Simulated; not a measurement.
# Ag2Sn2Dy2, r2SCAN: a self-consistent calculation at fixed positions

Program: an electronic-structure code (development build), plane waves with its own PAW datasets. The cell is strained, with displaced atoms. It was generated, and needn't be a real material.

## Input

Lengths are in Å, energies in eV and positions fractional. Keys for the starting density, mixing and convergence are left out.

```yaml
crystal:
  lattice:
    - [4.689084, 0.035611, -0.10758]
    - [-2.313701, 3.995868, 0.091198]
    - [-0.16871, 0.067739, 7.010923]
  atoms:
    - { symbol: Ag, position: [0.670981, 0.30902, 0.319062] }
    - { symbol: Ag, position: [0.333485, 0.652069, 0.81751] }
    - { symbol: Sn, position: [0.660573, 0.32803, 0.721168] }
    - { symbol: Sn, position: [0.344039, 0.666122, 0.202745] }
    - { symbol: Dy, position: [0.98027, 0.020945, 0.993348] }
    - { symbol: Dy, position: [0.015164, 0.015225, 0.510899] }
kpoints:
  mp_grid: { grid: [5, 5, 3], shift: [0.5, 0.0, 0.5] }
magnetization:
  spin_polarized: false
scf:
  occupations: { method: fermi_dirac }
  lower_state_search: standard
hamiltonian:
  pseudopotentials: { kind: paw }
  xc: r2scan
basis:
  ecutwfc: 500
```

## Result

- Free energy: -48515.0201 eV per cell, -8085.8367 eV per atom (its zero depends on the PAW datasets)
- Energy extrapolated to zero smearing: -48514.7201 eV per cell
- Valence electrons: 106
- k-points at the start of the run: 38
- Spin: not polarised

Electrons near each atom are the smooth valence density's integral over a sphere (radii in Å: Ag 1.40, Sn 1.40, Dy 1.40). The spheres may overlap, only waves up to 11 Å⁻¹ are summed, and the values aren't ionic charges.

| Atom | Electrons |
|---|---|
| Ag 1 | 18.26 |
| Ag 2 | 18.34 |
| Sn 3 | 12.52 |
| Sn 4 | 12.49 |
| Dy 5 | 17.93 |
| Dy 6 | 17.88 |

Long-wave Fourier components of the smooth valence density, as the integral over the cell of the density times exp(-iG·r), in electrons:

| h k l | d, Å | Re | Im |
|---|---|---|---|
| 0 0 1 | 7.004 | 1.28 | 2.38 |
| 1 0 0 | 4.074 | 4.12 | 0.81 |
| 1 -1 0 | 4.018 | 4.08 | 6.32 |
| 0 1 0 | 4.013 | 5.82 | -5.35 |
| 1 0 -1 | 3.570 | -7.85 | -12.2 |
| 1 -1 -1 | 3.563 | 6.12 | 13.5 |
| 0 1 1 | 3.511 | -8.15 | 12.5 |
| 0 0 2 | 3.502 | -6.91 | 11.9 |
| 1 0 1 | 3.475 | 6.39 | -9.47 |
| 0 1 -1 | 3.453 | 4.52 | 14.5 |
| 1 -1 1 | 3.412 | -4.85 | 20.6 |
| 1 -1 -2 | 2.708 | 37.0 | 9.12 |
| 1 0 -2 | 2.698 | 39.2 | 5.07 |
| 0 1 2 | 2.664 | 38.4 | -6.53 |

This state isn't known to be the ground state. Spin polarisation was switched off, and a magnetic state may lie much lower.
